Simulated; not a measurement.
# Pb2SrAl2, PBE: a self-consistent calculation at fixed positions

Program: an electronic-structure code (development build), plane waves with its own PAW datasets. The cell is strained, with displaced atoms. It was generated, and needn't be a real material.

## Input

Lengths are in Å, energies in eV and positions fractional. Keys for the starting density, mixing and convergence are left out.

```yaml
crystal:
  lattice:
    - [-0.017857, 4.427868, -0.051831]
    - [4.410864, -0.017857, 0.046306]
    - [2.138413, 2.270027, -5.59723]
  atoms:
    - { symbol: Pb, position: [0.382067, 0.345812, 0.261584] }
    - { symbol: Pb, position: [0.609737, 0.579474, 0.774613] }
    - { symbol: Sr, position: [0.984438, 0.994063, 0.006036] }
    - { symbol: Al, position: [0.735889, 0.253009, 0.499976] }
    - { symbol: Al, position: [0.249852, 0.774258, 0.492985] }
kpoints:
  mp_grid: { grid: [5, 4, 3], shift: [0.0, 0.5, 0.5] }
magnetization:
  spin_polarized: false
scf:
  occupations: { method: fermi_dirac, width: 0.0657 }
  lower_state_search: "off"
hamiltonian:
  pseudopotentials: { kind: paw }
  xc: pbe
basis:
  ecutwfc: 420
```

## Result

- Free energy: -28429.7917 eV per cell, -5685.9583 eV per atom (its zero depends on the PAW datasets)
- Energy extrapolated to zero smearing: -28429.7818 eV per cell
- Valence electrons: 44
- k-points at the start of the run: 30
- Spin: not polarised

Electrons near each atom are the smooth valence density's integral over a sphere (radii in Å: Pb 1.40, Sr 1.40, Al 1.40). The spheres may overlap, only waves up to 11 Å⁻¹ are summed, and the values aren't ionic charges.

| Atom | Electrons |
|---|---|
| Pb 1 | 12.56 |
| Pb 2 | 12.45 |
| Sr 3 | 8.12 |
| Al 4 | 2.32 |
| Al 5 | 2.32 |

Long-wave Fourier components of the smooth valence density, as its integral over the cell times exp(-iG·r), in electrons:

| h k l | d, Å | Re | Im |
|---|---|---|---|
| 0 0 1 | 5.592 | 4.73 | -0.47 |
| 1 0 1 | 4.149 | -7.09 | 1.56 |
| 0 1 0 | 4.132 | -7.71 | -3.16 |
| 1 0 0 | 4.084 | -8.64 | 0.24 |
| 0 1 1 | 4.074 | -7.39 | -1.65 |
| 1 -1 0 | 3.136 | 19.0 | -3.14 |
| 1 1 1 | 3.112 | 19.0 | 2.77 |
| 1 0 2 | 2.885 | 14.2 | -1.92 |
| 0 1 -1 | 2.877 | 12.9 | 3.48 |
| 1 0 -1 | 2.820 | 12.9 | 1.78 |
| 0 1 2 | 2.818 | 13.9 | -0.09 |
| 0 0 2 | 2.796 | -8.75 | 2.87 |
| 1 -1 1 | 2.773 | 5.08 | 0.12 |
| 1 1 2 | 2.721 | 4.07 | 0.20 |

This state isn't known to be the ground state.
